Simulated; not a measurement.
# O6Ce2H6, a composed functional: a self-consistent calculation at fixed positions

Program: an electronic-structure code (development build), plane waves with its own PAW datasets. The cell is a known structure type with other elements put in, then strained and with its atoms displaced. It was generated, and needn't be a real material.

## Input

Lengths are in Å, energies in eV and positions fractional. Keys for the starting density, mixing and convergence are left out.

```yaml
crystal:
  lattice:
    - [6.176899, -0.112478, -0.065671]
    - [-3.185859, 5.75186, -0.052177]
    - [-0.037237, -0.055661, 3.561906]
  atoms:
    - { symbol: O, position: [0.401877, 0.308949, 0.274479] }
    - { symbol: O, position: [0.073823, 0.40776, 0.76562] }
    - { symbol: O, position: [0.694192, 0.077066, 0.255304] }
    - { symbol: O, position: [0.601992, 0.680925, 0.756894] }
    - { symbol: O, position: [0.93771, 0.627043, 0.235124] }
    - { symbol: O, position: [0.314175, 0.915343, 0.742592] }
    - { symbol: Ce, position: [0.331003, 0.673087, 0.222951] }
    - { symbol: Ce, position: [0.655476, 0.337508, 0.792527] }
    - { symbol: H, position: [0.291732, 0.136155, 0.243257] }
    - { symbol: H, position: [0.156447, 0.284516, 0.760303] }
    - { symbol: H, position: [0.854632, 0.13756, 0.262367] }
    - { symbol: H, position: [0.717347, 0.867954, 0.755516] }
    - { symbol: H, position: [0.856524, 0.692777, 0.26016] }
    - { symbol: H, position: [0.139749, 0.858685, 0.77286] }
kpoints:
  mp_grid: { grid: [4, 3, 5], shift: [0.0, 0.0, 0.5] }
magnetization:
  spin_polarized: false
scf:
  occupations: { method: fermi_dirac, width: 0.0499 }
  lower_state_search: "off"
hamiltonian:
  pseudopotentials: { kind: paw }
  xc:
    exchange: { pbe: { weight: 1.0, kappa: 1.234, mu: 0.2078 } }
    correlation: pbesol
basis:
  ecutwfc: 420
```

## Result

- Free energy: -16678.8439 eV per cell, -1191.3460 eV per atom (its zero depends on the PAW datasets)
- Energy extrapolated to zero smearing: -16678.7427 eV per cell
- Valence electrons: 66
- k-points at the start of the run: 31
- Spin: not polarised

Electrons near each atom are the smooth valence density's integral over a sphere (radii in Å: O 0.95, Ce 1.40, H 0.66). The spheres may overlap, only waves up to 11 Å⁻¹ are summed, and the values aren't ionic charges.

| Atom | Electrons |
|---|---|
| O 1 | 5.89 |
| O 2 | 5.76 |
| O 3 | 5.98 |
| O 4 | 5.82 |
| O 5 | 6.07 |
| O 6 | 5.91 |
| Ce 7 | 9.47 |
| Ce 8 | 9.47 |
| H 9 | 1.00 |
| H 10 | 0.71 |
| H 11 | 1.39 |
| H 12 | 0.83 |
| H 13 | 1.57 |
| H 14 | 1.10 |

Long-wave Fourier components of the smooth valence density, as its integral over the cell times exp(-iG·r), in electrons:

| h k l | d, Å | Re | Im |
|---|---|---|---|
| 0 1 0 | 5.691 | -10.4 | 1.31 |
| 1 -1 0 | 5.510 | -10.9 | -1.09 |
| 1 0 0 | 5.347 | -10.4 | -0.51 |
| 0 0 1 | 3.560 | 2.66 | -0.12 |
| 1 -2 0 | 3.285 | -0.61 | 1.61 |
| 1 1 0 | 3.182 | -0.57 | 1.46 |
| 2 -1 0 | 3.087 | -3.45 | 1.64 |
| 0 1 -1 | 3.061 | -2.31 | 1.69 |
| 1 0 -1 | 3.010 | 0.41 | 1.41 |
| 1 -1 -1 | 2.996 | -1.70 | -0.20 |
| 1 -1 1 | 2.984 | -1.14 | 0.14 |
| 0 1 1 | 2.977 | -1.51 | -0.60 |
| 1 0 1 | 2.918 | 0.39 | 0.07 |
| 0 2 0 | 2.845 | -5.43 | -0.45 |

This state isn't known to be the ground state.
